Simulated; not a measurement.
# La4Cu4Si4, PBE: a self-consistent calculation at fixed positions

Program: an electronic-structure code (development build), plane waves with its own PAW datasets. The cell is strained, with displaced atoms. It was generated, and needn't be a real material.

## Input

Lengths are in Å, energies in eV and positions fractional. Keys for the starting density, mixing and convergence are left out.

```yaml
crystal:
  lattice:
    - [6.606724, 3.814557, 0.064702]
    - [-2.071528, 3.588155, 0.151968]
    - [-0.083419, 0.287324, 8.388078]
  atoms:
    - { symbol: La, position: [0.982117, 0.978232, 0.979511] }
    - { symbol: La, position: [0.474723, 0.515775, 0.018195] }
    - { symbol: La, position: [0.989733, 0.014675, 0.50853] }
    - { symbol: La, position: [0.540872, 0.444338, 0.485228] }
    - { symbol: Cu, position: [0.145024, 0.525283, 0.202284] }
    - { symbol: Cu, position: [0.669572, 0.015103, 0.217483] }
    - { symbol: Cu, position: [0.357655, 0.968299, 0.719849] }
    - { symbol: Cu, position: [0.814427, 0.514677, 0.7255] }
    - { symbol: Si, position: [0.22602, 0.577708, 0.731422] }
    - { symbol: Si, position: [0.678457, 0.973941, 0.762633] }
    - { symbol: Si, position: [0.334118, 0.066474, 0.210223] }
    - { symbol: Si, position: [0.83276, 0.506045, 0.261752] }
kpoints:
  mp_grid: { grid: [3, 4, 2], shift: [0.5, 0.0, 0.0] }
magnetization:
  spin_polarized: false
scf:
  occupations: { method: fermi_dirac }
  lower_state_search: "off"
hamiltonian:
  pseudopotentials: { kind: paw }
  xc: pbe
basis:
  ecutwfc: 420
```

## Result

- Free energy: -54048.1827 eV per cell, -4504.0152 eV per atom (its zero depends on the PAW datasets)
- Energy extrapolated to zero smearing: -54048.0772 eV per cell
- Valence electrons: 136
- k-points at the start of the run: 14
- Spin: not polarised

Electrons near each atom are the smooth valence density's integral over a sphere (radii in Å: La 1.40, Cu 1.40, Si 1.40). The spheres may overlap, only waves up to 11 Å⁻¹ are summed, and the values aren't ionic charges.

| Atom | Electrons |
|---|---|
| La 1 | 8.21 |
| La 2 | 8.35 |
| La 3 | 8.18 |
| La 4 | 8.23 |
| Cu 5 | 18.63 |
| Cu 6 | 18.63 |
| Cu 7 | 18.92 |
| Cu 8 | 18.70 |
| Si 9 | 3.84 |
| Si 10 | 3.52 |
| Si 11 | 3.43 |
| Si 12 | 3.44 |

Long-wave Fourier components of the smooth valence density, as the integral over the cell of the density times exp(-iG·r), in electrons:

| h k l | d, Å | Re | Im |
|---|---|---|---|
| 0 0 1 | 8.371 | 3.28 | 0.49 |
| 1 0 0 | 7.628 | -2.56 | 6.27 |
| 1 0 1 | 5.686 | 1.03 | -7.78 |
| 1 0 -1 | 5.591 | 2.03 | -0.38 |
| 0 0 2 | 4.185 | -43.3 | -27.2 |
| 0 1 0 | 4.136 | 0.15 | 5.18 |
| 0 1 1 | 3.817 | -7.13 | 4.89 |
| 2 0 0 | 3.814 | -10.6 | 0.45 |
| 1 0 2 | 3.696 | -1.10 | -2.65 |
| 1 0 -2 | 3.643 | 6.75 | -4.21 |
| 1 -1 0 | 3.637 | -19.7 | -2.56 |
| 1 1 0 | 3.634 | -10.2 | 3.04 |
| 0 1 -1 | 3.607 | 4.17 | 1.28 |
| 2 0 1 | 3.493 | -49.1 | -10.1 |

This state isn't known to be the ground state.
